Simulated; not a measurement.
# HgC4F6Pt3In, r2SCAN: a self-consistent calculation at fixed positions

Program: an electronic-structure code (development build), plane waves with its own PAW datasets. The cell is a stack of two films. It was generated, and needn't be a real material.

## Input

Lengths are in Å, energies in eV and positions fractional. Keys for the starting density, mixing and convergence are left out.

```yaml
crystal:
  lattice:
    - [5.257691, 0.069396, 0.009875]
    - [-2.170704, 5.077601, 0.002416]
    - [0.015716, 0.010774, 8.49447]
  atoms:
    - { symbol: Hg, position: [0.566584, 0.202441, 0.318711] }
    - { symbol: C, position: [0.890929, 0.409677, 0.212734] }
    - { symbol: C, position: [0.25076, 0.983897, 0.449666] }
    - { symbol: F, position: [0.119098, 0.310953, 0.151304] }
    - { symbol: F, position: [0.997164, 0.058266, 0.49123] }
    - { symbol: C, position: [0.909167, 0.61655, 0.162807] }
    - { symbol: C, position: [0.241261, 0.756075, 0.479915] }
    - { symbol: F, position: [0.100212, 0.748735, 0.096033] }
    - { symbol: F, position: [0.017496, 0.613357, 0.58259] }
    - { symbol: F, position: [0.731428, 0.744098, 0.192391] }
    - { symbol: F, position: [0.405091, 0.643357, 0.476531] }
    - { symbol: Pt, position: [0.22233, 0.137042, 0.843411] }
    - { symbol: Pt, position: [0.735942, 0.646079, 0.856529] }
    - { symbol: Pt, position: [0.737763, 0.133668, 0.847963] }
    - { symbol: In, position: [0.246824, 0.635679, 0.838705] }
kpoints:
  mp_grid: { grid: [4, 4, 2], shift: [0.0, 0.5, 0.0] }
magnetization:
  spin_polarized: false
scf:
  occupations: { method: fermi_dirac, width: 0.043 }
  lower_state_search: "off"
hamiltonian:
  pseudopotentials: { kind: paw }
  xc: r2scan
basis:
  ecutwfc: 500
```

## Result

- Free energy: -62898.8422 eV per cell, -4193.2561 eV per atom (its zero depends on the PAW datasets)
- Energy extrapolated to zero smearing: -62898.8212 eV per cell
- Valence electrons: 145
- k-points at the start of the run: 16
- Spin: not polarised

Electrons near each atom are the smooth valence density's integral over a sphere (radii in Å: Hg 1.40, C 1.06, F 0.96, Pt 1.40, In 1.40). The spheres may overlap, only waves up to 11 Å⁻¹ are summed, and the values aren't ionic charges.

| Atom | Electrons |
|---|---|
| Hg 1 | 19.07 |
| C 2 | 4.82 |
| C 3 | 4.48 |
| F 4 | 6.66 |
| F 5 | 6.65 |
| C 6 | 6.63 |
| C 7 | 5.66 |
| F 8 | 7.17 |
| F 9 | 6.80 |
| F 10 | 6.82 |
| F 11 | 6.96 |
| Pt 12 | 16.89 |
| Pt 13 | 16.97 |
| Pt 14 | 16.88 |
| In 15 | 11.53 |

Long-wave Fourier components of the smooth valence density, as its integral over the cell times exp(-iG·r), in electrons:

| h k l | d, Å | Re | Im |
|---|---|---|---|
| 0 0 1 | 8.494 | 16.2 | 12.2 |
| 0 1 0 | 5.106 | 1.61 | -1.50 |
| 1 0 0 | 4.862 | 6.92 | 3.15 |
| 1 -1 0 | 4.473 | -6.02 | -12.1 |
| 0 1 1 | 4.381 | -11.8 | 2.87 |
| 0 1 -1 | 4.371 | 3.25 | -1.99 |
| 0 0 2 | 4.247 | -15.6 | 39.8 |
| 1 0 1 | 4.228 | 12.4 | 15.2 |
| 1 0 -1 | 4.212 | 2.47 | 2.31 |
| 1 -1 1 | 3.961 | -0.74 | 8.73 |
| 1 -1 -1 | 3.955 | 17.4 | -8.26 |
| 0 1 2 | 3.269 | 18.8 | 31.1 |
| 0 1 -2 | 3.261 | -16.2 | 1.15 |
| 1 0 2 | 3.206 | 2.54 | -39.8 |

This state isn't known to be the ground state.
